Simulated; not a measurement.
# Sc4Pd4In4, r2SCAN: a self-consistent calculation at fixed positions

Program: an electronic-structure code (development build), plane waves with its own PAW datasets. The cell is a known structure type with other elements put in, at an estimated volume. It was generated, and needn't be a real material.

## Input

Lengths are in Å, energies in eV and positions fractional. Keys for the starting density, mixing and convergence are left out.

```yaml
crystal:
  lattice:
    - [5.942067, 0.0, 0.0]
    - [0.0, 5.898807, 0.0]
    - [-2.375433, 0.0, 6.745395]
  atoms:
    - { symbol: Sc, position: [0.31761, 0.13482, 0.11322] }
    - { symbol: Sc, position: [0.18239, 0.63482, 0.38678] }
    - { symbol: Sc, position: [0.68239, 0.86518, 0.88678] }
    - { symbol: Sc, position: [0.81761, 0.36518, 0.61322] }
    - { symbol: Pd, position: [0.92589, 0.10156, 0.314] }
    - { symbol: Pd, position: [0.57411, 0.60156, 0.186] }
    - { symbol: Pd, position: [0.07411, 0.89844, 0.686] }
    - { symbol: Pd, position: [0.42589, 0.39844, 0.814] }
    - { symbol: In, position: [0.31759, 0.13233, 0.55401] }
    - { symbol: In, position: [0.18241, 0.63233, 0.94599] }
    - { symbol: In, position: [0.68241, 0.86767, 0.44599] }
    - { symbol: In, position: [0.81759, 0.36767, 0.05401] }
kpoints:
  mp_grid: { grid: [3, 3, 3], shift: [0.0, 0.5, 0.5] }
magnetization:
  spin_polarized: false
scf:
  occupations: { method: methfessel_paxton, width: 0.0696 }
  lower_state_search: "off"
hamiltonian:
  pseudopotentials: { kind: paw }
  xc: r2scan
basis:
  ecutwfc: 500
```

## Result

- Free energy: -58955.6157 eV per cell, -4912.9680 eV per atom (its zero depends on the PAW datasets)
- Energy extrapolated to zero smearing: -58955.6165 eV per cell
- Valence electrons: 168
- k-points at the start of the run: 10
- Spin: not polarised

Electrons near each atom are the smooth valence density's integral over a sphere (radii in Å: Sc 1.40, Pd 1.40, In 1.40). The spheres may overlap, only waves up to 11 Å⁻¹ are summed, and the values aren't ionic charges.

| Atom | Electrons |
|---|---|
| Sc 1 | 9.31 |
| Sc 2 | 9.31 |
| Sc 3 | 9.31 |
| Sc 4 | 9.31 |
| Pd 5 | 17.75 |
| Pd 6 | 17.75 |
| Pd 7 | 17.75 |
| Pd 8 | 17.75 |
| In 9 | 12.06 |
| In 10 | 12.06 |
| In 11 | 12.06 |
| In 12 | 12.06 |

Long-wave Fourier components of the smooth valence density, as its integral over the cell times exp(-iG·r), in electrons:

| h k l | d, Å | Re | Im |
|---|---|---|---|
| 1 0 -1 | 5.253 | -33.8 | 0.00 |
| 0 1 1 | 4.440 | -27.3 | 0.00 |
| 0 1 -1 | 4.440 | -27.3 | 0.00 |
| 1 1 0 | 4.063 | 21.6 | 0.00 |
| 1 -1 0 | 4.063 | 21.6 | 0.00 |
| 1 1 -1 | 3.923 | 26.9 | 0.00 |
| 1 -1 -1 | 3.923 | -26.9 | 0.00 |
| 1 0 1 | 3.743 | 1.69 | 0.00 |
| 0 0 2 | 3.373 | -5.35 | 0.00 |
| 1 1 1 | 3.160 | -20.3 | 0.00 |
| 1 -1 1 | 3.160 | 20.3 | 0.00 |
| 1 1 -2 | 2.970 | 7.79 | 0.00 |
| 1 -1 -2 | 2.970 | 7.79 | 0.00 |
| 0 2 0 | 2.949 | 7.48 | 0.00 |

This state isn't known to be the ground state.
